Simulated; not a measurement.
# Cd8Ge8, a composed functional: a self-consistent calculation at fixed positions

Program: an electronic-structure code (development build), plane waves with its own PAW datasets. The cell is a known structure type with other elements put in, then strained and with its atoms displaced. It was generated, and needn't be a real material.

## Input

Lengths are in Å, energies in eV and positions fractional. Keys for the starting density, mixing and convergence are left out.

```yaml
crystal:
  lattice:
    - [6.014032, -0.038134, 0.087048]
    - [-0.048635, 7.731947, 0.046241]
    - [0.114692, 0.047771, 8.012665]
  atoms:
    - { symbol: Cd, position: [0.463696, 0.109723, 0.87109] }
    - { symbol: Cd, position: [0.044702, 0.879156, 0.388996] }
    - { symbol: Cd, position: [0.964864, 0.373514, 0.121249] }
    - { symbol: Cd, position: [0.555055, 0.623524, 0.625508] }
    - { symbol: Cd, position: [0.544162, 0.878262, 0.116787] }
    - { symbol: Cd, position: [0.946335, 0.118107, 0.642671] }
    - { symbol: Cd, position: [0.049907, 0.626676, 0.873919] }
    - { symbol: Cd, position: [0.466406, 0.384219, 0.369326] }
    - { symbol: Ge, position: [0.140932, 0.071431, 0.103747] }
    - { symbol: Ge, position: [0.357588, 0.932358, 0.60325] }
    - { symbol: Ge, position: [0.631182, 0.439112, 0.893393] }
    - { symbol: Ge, position: [0.846725, 0.582187, 0.40459] }
    - { symbol: Ge, position: [0.865742, 0.911844, 0.904771] }
    - { symbol: Ge, position: [0.640296, 0.065939, 0.398541] }
    - { symbol: Ge, position: [0.370192, 0.59001, 0.121607] }
    - { symbol: Ge, position: [0.139746, 0.421897, 0.611821] }
kpoints:
  mp_grid: { grid: [3, 3, 3], shift: [0.0, 0.0, 0.5] }
magnetization:
  spin_polarized: false
scf:
  occupations: { method: methfessel_paxton, width: 0.045 }
  lower_state_search: "off"
hamiltonian:
  pseudopotentials: { kind: paw }
  xc:
    exchange: { pbe: { weight: 1.0, kappa: 0.652, mu: 0.2528 } }
    correlation: pbesol
basis:
  ecutwfc: 420
```

## Result

- Free energy: -100781.8255 eV per cell, -6298.8641 eV per atom (its zero depends on the PAW datasets)
- Energy extrapolated to zero smearing: -100781.8247 eV per cell
- Valence electrons: 272
- k-points at the start of the run: 14
- Spin: not polarised

Electrons near each atom are the smooth valence density's integral over a sphere (radii in Å: Cd 1.40, Ge 1.40). The spheres may overlap, only waves up to 11 Å⁻¹ are summed, and the values aren't ionic charges.

| Atom | Electrons |
|---|---|
| Cd 1 | 18.84 |
| Cd 2 | 18.85 |
| Cd 3 | 18.77 |
| Cd 4 | 18.91 |
| Cd 5 | 18.93 |
| Cd 6 | 18.84 |
| Cd 7 | 18.85 |
| Cd 8 | 18.84 |
| Ge 9 | 12.88 |
| Ge 10 | 12.92 |
| Ge 11 | 12.81 |
| Ge 12 | 12.90 |
| Ge 13 | 12.98 |
| Ge 14 | 12.85 |
| Ge 15 | 12.92 |
| Ge 16 | 12.81 |

Long-wave Fourier components of the smooth valence density, as its integral over the cell times exp(-iG·r), in electrons:

| h k l | d, Å | Re | Im |
|---|---|---|---|
| 0 0 1 | 8.010 | 0.70 | 3.30 |
| 0 1 0 | 7.731 | 2.49 | 5.71 |
| 1 0 0 | 6.012 | -1.87 | 2.79 |
| 0 1 1 | 5.597 | 1.41 | 2.21 |
| 0 1 -1 | 5.529 | 1.21 | -1.95 |
| 1 0 1 | 4.876 | -0.65 | 1.32 |
| 1 -1 0 | 4.776 | 2.59 | 0.25 |
| 1 0 -1 | 4.743 | 2.18 | -5.58 |
| 1 1 0 | 4.716 | 0.55 | -2.76 |
| 1 -1 1 | 4.130 | -20.9 | 2.78 |
| 1 1 1 | 4.119 | -22.9 | -3.69 |
| 1 -1 -1 | 4.074 | -23.7 | 6.11 |
| 1 1 -1 | 4.012 | -20.9 | 1.11 |
| 0 0 2 | 4.005 | 21.6 | -1.15 |

This state isn't known to be the ground state.
